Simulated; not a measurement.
# Ge2Ag2La2, r2SCAN: a self-consistent calculation at fixed positions

Program: an electronic-structure code (development build), plane waves with its own PAW datasets. The cell is strained, with displaced atoms. It was generated, and needn't be a real material.

## Input

Lengths are in Å, energies in eV and positions fractional. Keys for the starting density, mixing and convergence are left out.

```yaml
crystal:
  lattice:
    - [2.307904, 3.996835, -0.000283]
    - [-2.309617, 3.997824, -0.002681]
    - [0.004154, -0.002964, 7.997293]
  atoms:
    - { symbol: Ge, position: [0.328586, 0.339315, 0.460602] }
    - { symbol: Ge, position: [0.67781, 0.664243, 0.950777] }
    - { symbol: Ag, position: [0.337481, 0.324028, 0.008189] }
    - { symbol: Ag, position: [0.658164, 0.665506, 0.50681] }
    - { symbol: La, position: [0.995925, 0.004557, 0.249908] }
    - { symbol: La, position: [0.004969, 0.99346, 0.747437] }
kpoints:
  mp_grid: { grid: [5, 5, 3], shift: [0.0, 0.0, 0.0] }
magnetization:
  spin_polarized: false
scf:
  occupations: { method: gaussian, width: 0.032 }
  lower_state_search: "off"
hamiltonian:
  pseudopotentials: { kind: paw }
  xc: r2scan
basis:
  ecutwfc: 500
```

## Result

- Free energy: -36347.2888 eV per cell, -6057.8815 eV per atom (its zero depends on the PAW datasets)
- Energy extrapolated to zero smearing: -36347.2882 eV per cell
- Valence electrons: 88
- k-points at the start of the run: 38
- Spin: not polarised

Electrons near each atom are the smooth valence density's integral over a sphere (radii in Å: Ge 1.40, Ag 1.40, La 1.40). The spheres may overlap, only waves up to 11 Å⁻¹ are summed, and the values aren't ionic charges.

| Atom | Electrons |
|---|---|
| Ge 1 | 12.96 |
| Ge 2 | 12.96 |
| Ag 3 | 18.17 |
| Ag 4 | 18.18 |
| La 5 | 8.14 |
| La 6 | 8.15 |

Long-wave Fourier components of the smooth valence density, as the integral over the cell of the density times exp(-iG·r), in electrons:

| h k l | d, Å | Re | Im |
|---|---|---|---|
| 0 0 1 | 7.997 | -0.37 | 0.63 |
| 0 1 0 | 3.999 | -14.3 | -0.27 |
| 0 0 2 | 3.999 | 36.9 | 8.90 |
| 1 0 0 | 3.998 | -14.5 | -0.05 |
| 1 1 0 | 3.997 | -14.5 | -0.27 |
| 0 1 -1 | 3.579 | 7.64 | -7.05 |
| 1 0 1 | 3.577 | -5.43 | -5.71 |
| 1 1 -1 | 3.577 | -7.84 | 7.46 |
| 0 1 1 | 3.575 | -5.58 | -7.54 |
| 1 0 -1 | 3.575 | 6.83 | -5.46 |
| 1 1 1 | 3.575 | 4.48 | 6.72 |
| 0 1 -2 | 2.829 | -25.7 | 3.37 |
| 1 1 -2 | 2.828 | -27.8 | 4.37 |
| 1 0 2 | 2.828 | -28.3 | -3.95 |

This state isn't known to be the ground state.
